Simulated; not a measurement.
# GeZrF6, PBE: a self-consistent calculation at fixed positions

Program: an electronic-structure code (development build), plane waves with its own PAW datasets. The cell is a known structure type with other elements put in, then strained and with its atoms displaced. It was generated, and needn't be a real material.

## Input

Lengths are in Å, energies in eV and positions fractional. Keys for the starting density, mixing and convergence are left out.

```yaml
crystal:
  lattice:
    - [0.05197, 3.978447, 3.923131]
    - [3.935433, 0.063959, 3.911142]
    - [4.043465, 4.07449, -0.044072]
  atoms:
    - { symbol: Ge, position: [0.995061, 0.997458, 0.015427] }
    - { symbol: Zr, position: [0.499947, 0.461159, 0.535014] }
    - { symbol: F, position: [0.815639, 0.202013, 0.193058] }
    - { symbol: F, position: [0.212969, 0.76533, 0.227029] }
    - { symbol: F, position: [0.206344, 0.799809, 0.742964] }
    - { symbol: F, position: [0.784346, 0.25466, 0.756611] }
    - { symbol: F, position: [0.223518, 0.241141, 0.775764] }
    - { symbol: F, position: [0.749739, 0.774771, 0.244781] }
kpoints:
  mp_grid: { grid: [4, 4, 4], shift: [0.0, 0.5, 0.0] }
magnetization:
  spin_polarized: false
scf:
  occupations: { method: fermi_dirac, width: 0.0841 }
  lower_state_search: "off"
hamiltonian:
  pseudopotentials: { kind: paw }
  xc: pbe
basis:
  ecutwfc: 420
```

## Result

- Free energy: -13329.4631 eV per cell, -1666.1829 eV per atom (its zero depends on the PAW datasets)
- Energy extrapolated to zero smearing: -13329.3740 eV per cell
- Valence electrons: 68
- k-points at the start of the run: 32
- Spin: not polarised

Electrons near each atom are the smooth valence density's integral over a sphere (radii in Å: Ge 1.40, Zr 1.40, F 0.96). The spheres may overlap, only waves up to 11 Å⁻¹ are summed, and the values aren't ionic charges.

| Atom | Electrons |
|---|---|
| Ge 1 | 16.35 |
| Zr 2 | 10.18 |
| F 3 | 7.00 |
| F 4 | 6.81 |
| F 5 | 6.74 |
| F 6 | 6.78 |
| F 7 | 6.82 |
| F 8 | 6.76 |

Long-wave Fourier components of the smooth valence density, as its integral over the cell times exp(-iG·r), in electrons:

| h k l | d, Å | Re | Im |
|---|---|---|---|
| 0 0 1 | 4.674 | 7.45 | 1.14 |
| 1 1 1 | 4.605 | 9.17 | -0.51 |
| 1 0 0 | 4.527 | 11.1 | 0.13 |
| 0 1 0 | 4.508 | 8.84 | -1.77 |
| 1 0 1 | 3.992 | 30.7 | -1.22 |
| 0 1 1 | 3.961 | 31.8 | -4.32 |
| 1 1 0 | 3.939 | 30.2 | 0.36 |
| 1 1 2 | 2.870 | 5.68 | -7.29 |
| 0 1 -1 | 2.815 | 3.43 | 2.47 |
| 1 0 -1 | 2.813 | 5.73 | 2.88 |
| 2 1 1 | 2.793 | 5.34 | -0.05 |
| 1 2 1 | 2.774 | 4.69 | 0.20 |
| 1 -1 0 | 2.757 | 6.21 | 0.00 |
| 1 0 2 | 2.438 | 1.22 | 0.04 |

This state isn't known to be the ground state.
